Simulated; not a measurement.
# PdCs2I6, a composed functional: a self-consistent calculation at fixed positions

Program: an electronic-structure code (development build), plane waves with its own PAW datasets. The cell matches entry 4300058 of the Crystallography Open Database, at 1.021 times its volume per atom.

## Input

Lengths are in Å, energies in eV and positions fractional. Keys for the starting density, mixing and convergence are left out.

```yaml
crystal:
  lattice:
    - [-4.524175, 4.524175, 4.651538]
    - [4.524175, -4.524175, 4.651538]
    - [4.524175, 4.524175, -4.651538]
  atoms:
    - { symbol: Pd, position: [0.0, 0.0, 0.0] }
    - { symbol: Cs, position: [0.75, 0.25, 0.5] }
    - { symbol: Cs, position: [0.25, 0.75, 0.5] }
    - { symbol: I, position: [0.79379, 0.79379, 0.58758] }
    - { symbol: I, position: [0.79379, 0.20621, 0.0] }
    - { symbol: I, position: [0.20621, 0.20621, 0.41242] }
    - { symbol: I, position: [0.20621, 0.79379, 0.0] }
    - { symbol: I, position: [0.65006, 0.65006, 0.0] }
    - { symbol: I, position: [0.34994, 0.34994, 0.0] }
kpoints:
  mp_grid: { grid: [3, 3, 3], shift: [0.0, 0.0, 0.0] }
magnetization:
  spin_polarized: false
scf:
  occupations: { method: methfessel_paxton, width: 0.1748 }
  lower_state_search: "off"
hamiltonian:
  pseudopotentials: { kind: paw }
  xc:
    exchange: { pbe: { weight: 1.0, kappa: 1.223, mu: 0.1651 } }
    correlation: pbe
basis:
  ecutwfc: 420
```

## Result

- Free energy: -62979.8273 eV per cell, -6997.7586 eV per atom (its zero depends on the PAW datasets)
- Energy extrapolated to zero smearing: -62979.8274 eV per cell
- Valence electrons: 138
- k-points at the start of the run: 6
- Spin: not polarised

Electrons near each atom are the smooth valence density's integral over a sphere (radii in Å: Pd 1.40, Cs 1.40, I 1.40). The spheres may overlap, only waves up to 11 Å⁻¹ are summed, and the values aren't ionic charges.

| Atom | Electrons |
|---|---|
| Pd 1 | 17.26 |
| Cs 2 | 6.70 |
| Cs 3 | 6.70 |
| I 4 | 15.10 |
| I 5 | 15.10 |
| I 6 | 15.10 |
| I 7 | 15.10 |
| I 8 | 15.01 |
| I 9 | 15.01 |

Long-wave Fourier components of the smooth valence density, as its integral over the cell times exp(-iG·r), in electrons:

| h k l | d, Å | Re | Im |
|---|---|---|---|
| 0 1 0 | 6.486 | 15.0 | 0.00 |
| 0 1 -1 | 6.486 | 15.0 | 0.00 |
| 1 0 0 | 6.486 | 15.0 | 0.00 |
| 1 0 -1 | 6.486 | 15.0 | 0.00 |
| 0 0 1 | 6.398 | 36.8 | 0.00 |
| 1 -1 0 | 6.398 | 36.8 | 0.00 |
| 1 1 -1 | 4.652 | 49.1 | 0.00 |
| 1 -1 1 | 4.524 | 6.17 | 0.00 |
| 1 -1 -1 | 4.524 | 6.17 | 0.00 |
| 0 2 -1 | 3.762 | 18.1 | 0.00 |
| 1 1 0 | 3.762 | 18.1 | 0.00 |
| 1 1 -2 | 3.762 | 18.1 | 0.00 |
| 2 0 -1 | 3.762 | 18.1 | 0.00 |
| 0 1 1 | 3.711 | -11.6 | 0.00 |

This state isn't known to be the ground state.
